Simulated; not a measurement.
# Pt4Bi8, r2SCAN: a self-consistent calculation at fixed positions

Program: an electronic-structure code (development build), plane waves with its own PAW datasets. The cell is a slab in vacuum. It was generated, and needn't be a real material.

## Input

Lengths are in Å, energies in eV and positions fractional. Keys for the starting density, mixing and convergence are left out.

```yaml
crystal:
  lattice:
    - [6.82001, 0.0, 0.0]
    - [-0.116472, 6.948718, 0.0]
    - [0.0, 0.0, 22.68331714]
  atoms:
    - { symbol: Pt, position: [0.995829, 0.967808, 0.4339188] }
    - { symbol: Pt, position: [0.520668, 0.440717, 0.42371865] }
    - { symbol: Pt, position: [0.521087, 0.938793, 0.57245112] }
    - { symbol: Pt, position: [0.98176, 0.451505, 0.5839618] }
    - { symbol: Bi, position: [0.370153, 0.290933, 0.61064799] }
    - { symbol: Bi, position: [0.103314, 0.832739, 0.53879277] }
    - { symbol: Bi, position: [0.878617, 0.634997, 0.37472474] }
    - { symbol: Bi, position: [0.619138, 0.077448, 0.46734773] }
    - { symbol: Bi, position: [0.623881, 0.623355, 0.53386143] }
    - { symbol: Bi, position: [0.884725, 0.101329, 0.62527527] }
    - { symbol: Bi, position: [0.087126, 0.418985, 0.45888295] }
    - { symbol: Bi, position: [0.376702, 0.794558, 0.37905983] }
kpoints:
  mp_grid: { grid: [3, 3, 1], shift: [0.5, 0.0, 0.0] }
magnetization:
  spin_polarized: false
scf:
  occupations: { method: gaussian, width: 0.0177 }
  lower_state_search: "off"
hamiltonian:
  pseudopotentials: { kind: paw }
  xc: r2scan
efield:
  axis: 3
  dipole_correction: true
basis:
  ecutwfc: 500
```

## Result

- Free energy: -149431.9200 eV per cell, -12452.6600 eV per atom (its zero depends on the PAW datasets)
- Energy extrapolated to zero smearing: -149431.9200 eV per cell
- Valence electrons: 192
- k-points at the start of the run: 5
- Spin: not polarised

Electrons near each atom are the smooth valence density's integral over a sphere (radii in Å: Pt 1.40, Bi 1.40). The spheres may overlap, only waves up to 11 Å⁻¹ are summed, and the values aren't ionic charges.

| Atom | Electrons |
|---|---|
| Pt 1 | 16.90 |
| Pt 2 | 16.86 |
| Pt 3 | 17.09 |
| Pt 4 | 16.88 |
| Bi 5 | 12.73 |
| Bi 6 | 12.80 |
| Bi 7 | 12.81 |
| Bi 8 | 12.81 |
| Bi 9 | 12.86 |
| Bi 10 | 12.79 |
| Bi 11 | 12.75 |
| Bi 12 | 12.74 |

Long-wave Fourier components of the smooth valence density, as its integral over the cell times exp(-iG·r), in electrons:

| h k l | d, Å | Re | Im |
|---|---|---|---|
| 0 0 1 | 22.683 | -164 | 0.60 |
| 0 0 2 | 11.342 | 94.9 | -1.41 |
| 0 0 3 | 7.561 | -17.5 | 1.93 |
| 0 1 0 | 6.949 | -0.21 | 8.46 |
| 1 0 0 | 6.819 | 3.77 | 8.88 |
| 0 1 1 | 6.644 | 19.5 | 0.82 |
| 0 1 -1 | 6.644 | -19.8 | -15.8 |
| 1 0 1 | 6.530 | -3.01 | -5.13 |
| 1 0 -1 | 6.530 | -1.70 | -10.2 |
| 0 1 2 | 5.925 | -22.4 | -5.51 |
| 0 1 -2 | 5.925 | 24.7 | 16.3 |
| 1 0 2 | 5.844 | -0.08 | 2.22 |
| 1 0 -2 | 5.844 | -1.28 | 7.56 |
| 0 0 4 | 5.671 | -37.0 | -1.20 |

This state isn't known to be the ground state.
